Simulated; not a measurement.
# Hg6S4Cl4, PBEsol: a self-consistent calculation at fixed positions

Program: an electronic-structure code (development build), plane waves with its own PAW datasets. The cell is strained, with displaced atoms. It was generated, and needn't be a real material.

## Input

Lengths are in Å, energies in eV and positions fractional. Keys for the starting density, mixing and convergence are left out.

```yaml
crystal:
  lattice:
    - [-4.449336, 4.396007, 4.505191]
    - [4.426169, -4.389011, 4.475028]
    - [4.45813, 4.397805, -4.498195]
  atoms:
    - { symbol: Hg, position: [0.268121, 0.553318, 0.310832] }
    - { symbol: Hg, position: [0.745581, 0.943645, 0.189594] }
    - { symbol: Hg, position: [0.313315, 0.259319, 0.546444] }
    - { symbol: Hg, position: [0.183746, 0.749658, 0.933165] }
    - { symbol: Hg, position: [0.557325, 0.293244, 0.256998] }
    - { symbol: Hg, position: [0.95981, 0.20007, 0.759502] }
    - { symbol: S, position: [0.535485, 0.531229, 0.543678] }
    - { symbol: S, position: [0.48749, 0.995654, 0.950953] }
    - { symbol: S, position: [0.937339, 0.491771, 0.994694] }
    - { symbol: S, position: [0.993878, 0.961057, 0.506343] }
    - { symbol: Cl, position: [0.029562, 0.051373, 0.030674] }
    - { symbol: Cl, position: [0.469375, 0.99523, 0.472144] }
    - { symbol: Cl, position: [0.473766, 0.488649, 0.999349] }
    - { symbol: Cl, position: [0.006669, 0.483813, 0.509653] }
kpoints:
  mp_grid: { grid: [3, 3, 3], shift: [0.5, 0.5, 0.5] }
magnetization:
  spin_polarized: false
scf:
  occupations: { method: fermi_dirac, width: 0.0342 }
  lower_state_search: "off"
hamiltonian:
  pseudopotentials: { kind: paw }
  xc: pbesol
basis:
  ecutwfc: 420
```

## Result

- Free energy: -89796.0395 eV per cell, -6414.0028 eV per atom (its zero depends on the PAW datasets)
- Energy extrapolated to zero smearing: -89796.0395 eV per cell
- Valence electrons: 172
- k-points at the start of the run: 14
- Spin: not polarised

Electrons near each atom are the smooth valence density's integral over a sphere (radii in Å: Hg 1.40, S 1.32, Cl 1.28). The spheres may overlap, only waves up to 11 Å⁻¹ are summed, and the values aren't ionic charges.

| Atom | Electrons |
|---|---|
| Hg 1 | 18.57 |
| Hg 2 | 18.55 |
| Hg 3 | 18.64 |
| Hg 4 | 18.53 |
| Hg 5 | 18.57 |
| Hg 6 | 18.62 |
| S 7 | 5.49 |
| S 8 | 5.30 |
| S 9 | 5.16 |
| S 10 | 5.28 |
| Cl 11 | 6.17 |
| Cl 12 | 6.16 |
| Cl 13 | 6.14 |
| Cl 14 | 6.15 |

Long-wave Fourier components of the smooth valence density, as its integral over the cell times exp(-iG·r), in electrons:

| h k l | d, Å | Re | Im |
|---|---|---|---|
| 1 0 -1 | 6.332 | 2.08 | -21.2 |
| 0 1 0 | 6.299 | -0.80 | -22.6 |
| 1 0 0 | 6.288 | -1.75 | -22.4 |
| 0 1 -1 | 6.278 | 4.98 | 21.1 |
| 0 0 1 | 6.256 | -0.60 | -19.1 |
| 1 -1 0 | 6.244 | 1.99 | 19.2 |
| 1 1 -1 | 4.490 | -21.6 | -3.20 |
| 1 -1 -1 | 4.442 | -20.5 | 2.50 |
| 1 -1 1 | 4.397 | -18.5 | 0.05 |
| 2 0 -1 | 3.654 | 12.5 | -39.5 |
| 1 1 -2 | 3.652 | -17.9 | -33.5 |
| 1 1 0 | 3.643 | 16.5 | 33.1 |
| 0 2 -1 | 3.637 | -15.3 | 30.1 |
| 1 0 -2 | 3.635 | -20.4 | -32.0 |

This state isn't known to be the ground state.
